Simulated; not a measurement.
# B2Ni3Er, PBEsol +U: a self-consistent calculation at fixed positions

Program: an electronic-structure code (development build), plane waves with its own PAW datasets. The cell is a known structure type with other elements put in, at an estimated volume. It was generated, and needn't be a real material.

## Input

Lengths are in Å, energies in eV and positions fractional. Keys for the starting density, mixing and convergence are left out.

```yaml
crystal:
  lattice:
    - [5.234596, 0.0, 0.0]
    - [2.617298, -4.538295, 0.0]
    - [0.062846, 0.0, -3.000355]
  atoms:
    - { symbol: B, position: [0.333, 0.334, 0.0] }
    - { symbol: B, position: [0.667, 0.666, 0.0] }
    - { symbol: Ni, position: [0.5, 0.5, 0.5] }
    - { symbol: Ni, position: [0.0, 0.5, 0.5] }
    - { symbol: Ni, position: [0.5, 0.0, 0.5] }
    - { symbol: Er, position: [0.0, 0.0, 0.0] }
kpoints:
  mp_grid: { grid: [4, 4, 6], shift: [0.0, 0.0, 0.5] }
magnetization:
  spin_polarized: false
scf:
  occupations: { method: fermi_dirac, width: 0.1294 }
hamiltonian:
  pseudopotentials: { kind: paw }
  xc: pbesol
  hubbard:
    projectors: all-electron-ortho-atomic
    sites:
      - { species: Er, l: f, u_eff: 6.75 }
      - { species: Ni, l: d, u_eff: 4.56 }
basis:
  ecutwfc: 420
```

## Result

- Free energy: -29686.1319 eV per cell, -4947.6887 eV per atom (its zero depends on the PAW datasets)
- Energy extrapolated to zero smearing: -29686.0720 eV per cell
- Valence electrons: 82
- k-points at the start of the run: 30
- Spin: not polarised

Electrons near each atom are the smooth valence density's integral over a sphere (radii in Å: B 1.15, Ni 1.38, Er 1.40). The spheres may overlap, only waves up to 11 Å⁻¹ are summed, and the values aren't ionic charges.

| Atom | Electrons |
|---|---|
| B 1 | 2.73 |
| B 2 | 2.73 |
| Ni 3 | 18.12 |
| Ni 4 | 18.12 |
| Ni 5 | 18.10 |
| Er 6 | 20.15 |

Eigenvalues of the Hubbard occupation matrices (for one spin):

- Ni 3 3d: 0.80 0.87 0.89 0.93 0.95
- Ni 4 3d: 0.80 0.87 0.89 0.93 0.95
- Ni 5 3d: 0.80 0.87 0.89 0.93 0.95
- Er 6 4f: 0.00 0.99 0.99 0.99 0.99 0.99 1.00

Long-wave Fourier components of the smooth valence density, as its integral over the cell times exp(-iG·r), in electrons:

| h k l | d, Å | Re | Im |
|---|---|---|---|
| 0 1 0 | 4.538 | -0.03 | 0.00 |
| 0 0 1 | 3.000 | -23.6 | 0.00 |
| 1 2 0 | 2.619 | 2.52 | 0.00 |
| 1 -1 0 | 2.619 | 2.52 | 0.00 |
| 2 1 0 | 2.617 | 2.53 | 0.00 |
| 1 0 1 | 2.523 | 24.5 | 0.00 |
| 1 1 1 | 2.523 | 24.5 | 0.00 |
| 0 1 1 | 2.503 | 24.3 | 0.00 |
| 0 1 -1 | 2.503 | 24.3 | 0.00 |
| 1 0 -1 | 2.481 | 24.2 | 0.00 |
| 1 1 -1 | 2.481 | 24.2 | 0.00 |
| 0 2 0 | 2.269 | 45.8 | 0.00 |
| 2 0 0 | 2.267 | 45.8 | 0.00 |
| 2 2 0 | 2.267 | 45.8 | 0.00 |

This state isn't known to be the ground state.
